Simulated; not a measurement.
# Ru2V2Si2, PBE: a self-consistent calculation at fixed positions

Program: an electronic-structure code (development build), plane waves with its own PAW datasets. The cell is a known structure type with other elements put in, then strained and with its atoms displaced. It was generated, and needn't be a real material.

## Input

Lengths are in Å, energies in eV and positions fractional. Keys for the starting density, mixing and convergence are left out.

```yaml
crystal:
  lattice:
    - [3.770104, 0.00323, -0.015878]
    - [0.00323, 3.735975, 0.006832]
    - [-0.026081, 0.011223, 6.151139]
  atoms:
    - { symbol: Ru, position: [0.753103, 0.240843, 0.98879] }
    - { symbol: Ru, position: [0.260762, 0.751345, 0.000811] }
    - { symbol: V, position: [0.242378, 0.247826, 0.676297] }
    - { symbol: V, position: [0.746438, 0.747426, 0.319453] }
    - { symbol: Si, position: [0.242302, 0.25951, 0.174579] }
    - { symbol: Si, position: [0.752648, 0.748756, 0.835302] }
kpoints:
  mp_grid: { grid: [5, 5, 3], shift: [0.5, 0.0, 0.5] }
magnetization:
  spin_polarized: false
scf:
  occupations: { method: fermi_dirac, width: 0.0637 }
  lower_state_search: "off"
hamiltonian:
  pseudopotentials: { kind: paw }
  xc: pbe
basis:
  ecutwfc: 420
```

## Result

- Free energy: -18850.8430 eV per cell, -3141.8072 eV per atom (its zero depends on the PAW datasets)
- Energy extrapolated to zero smearing: -18850.7995 eV per cell
- Valence electrons: 66
- k-points at the start of the run: 38
- Spin: not polarised

Electrons near each atom are the smooth valence density's integral over a sphere (radii in Å: Ru 1.40, V 1.40, Si 1.40). The spheres may overlap, only waves up to 11 Å⁻¹ are summed, and the values aren't ionic charges.

| Atom | Electrons |
|---|---|
| Ru 1 | 16.46 |
| Ru 2 | 16.45 |
| V 3 | 11.92 |
| V 4 | 11.92 |
| Si 5 | 4.91 |
| Si 6 | 5.37 |

Long-wave Fourier components of the smooth valence density, as its integral over the cell times exp(-iG·r), in electrons:

| h k l | d, Å | Re | Im |
|---|---|---|---|
| 0 0 1 | 6.151 | 21.1 | 0.70 |
| 1 0 0 | 3.770 | -0.19 | 0.04 |
| 0 1 0 | 3.736 | 0.61 | 0.03 |
| 1 0 -1 | 3.227 | -13.1 | -0.25 |
| 1 0 1 | 3.202 | 12.0 | 0.82 |
| 0 1 1 | 3.198 | 14.8 | 0.68 |
| 0 1 -1 | 3.188 | -13.4 | -0.01 |
| 0 0 2 | 3.075 | 7.99 | 1.12 |
| 1 1 0 | 2.656 | 0.74 | -1.07 |
| 1 -1 0 | 2.651 | -0.72 | 1.57 |
| 1 -1 -1 | 2.442 | -20.8 | 1.58 |
| 1 1 -1 | 2.441 | 20.8 | -0.60 |
| 1 1 1 | 2.435 | 21.0 | 0.62 |
| 1 -1 1 | 2.427 | -20.9 | 0.37 |

This state isn't known to be the ground state.
